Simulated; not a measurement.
# Te2SbAg, r2SCAN with spin-orbit coupling: a self-consistent calculation at fixed positions

Program: an electronic-structure code (development build), plane waves with its own PAW datasets. The cell matches entry 4111783 of the Crystallography Open Database, at 1.019 times its volume per atom.

## Input

Lengths are in Å, energies in eV and positions fractional. Keys for the starting density, mixing and convergence are left out.

```yaml
crystal:
  lattice:
    - [4.316856, 0.0, 0.0]
    - [0.0, 4.316856, 0.0]
    - [0.0, 0.0, 6.104964]
  atoms:
    - { symbol: Te, position: [0.0, 0.0, 0.0] }
    - { symbol: Te, position: [0.5, 0.5, 0.5] }
    - { symbol: Sb, position: [0.0, 0.0, 0.5] }
    - { symbol: Ag, position: [0.5, 0.5, 0.0] }
kpoints:
  mp_grid: { grid: [4, 4, 3], shift: [0.5, 0.5, 0.5] }
magnetization:
  noncollinear: true
  spin_orbit: true
scf:
  occupations: { method: cold, width: 0.023 }
hamiltonian:
  pseudopotentials: { kind: paw_fr }
  xc: r2scan
basis:
  ecutwfc: 500
```

## Result

- Free energy: -28051.4758 eV per cell, -7012.8689 eV per atom (its zero depends on the PAW datasets)
- Energy extrapolated to zero smearing: -28051.4758 eV per cell
- Valence electrons: 66
- k-points at the start of the run: 6
- Spin: spinor wavefunctions, with every site's spin moment under 0.01 μB

Electrons near each atom are the smooth valence density's integral over a sphere (radii in Å: Te 1.40, Sb 1.40, Ag 1.40). The spheres may overlap, only waves up to 11 Å⁻¹ are summed, and the values aren't ionic charges.

| Atom | Electrons |
|---|---|
| Te 1 | 14.08 |
| Te 2 | 14.07 |
| Sb 3 | 12.94 |
| Ag 4 | 17.90 |

Long-wave Fourier components of the smooth valence density, as the integral over the cell of the density times exp(-iG·r), in electrons:

| h k l | d, Å | Re | Im |
|---|---|---|---|
| 0 0 1 | 6.105 | 4.33 | 0.00 |
| 0 1 0 | 4.317 | -4.16 | 0.00 |
| 1 0 0 | 4.317 | -4.16 | 0.00 |
| 0 1 1 | 3.525 | -2.64 | 0.00 |
| 0 1 -1 | 3.525 | -2.64 | 0.00 |
| 1 0 1 | 3.525 | -2.64 | 0.00 |
| 1 0 -1 | 3.525 | -2.64 | 0.00 |
| 0 0 2 | 3.053 | 40.7 | 0.00 |
| 1 1 0 | 3.053 | 40.8 | 0.00 |
| 1 -1 0 | 3.053 | 40.8 | 0.00 |
| 1 1 1 | 2.730 | 3.58 | 0.00 |
| 1 1 -1 | 2.730 | 3.58 | 0.00 |
| 1 -1 1 | 2.730 | 3.58 | 0.00 |
| 1 -1 -1 | 2.730 | 3.58 | 0.00 |

This state isn't known to be the ground state.
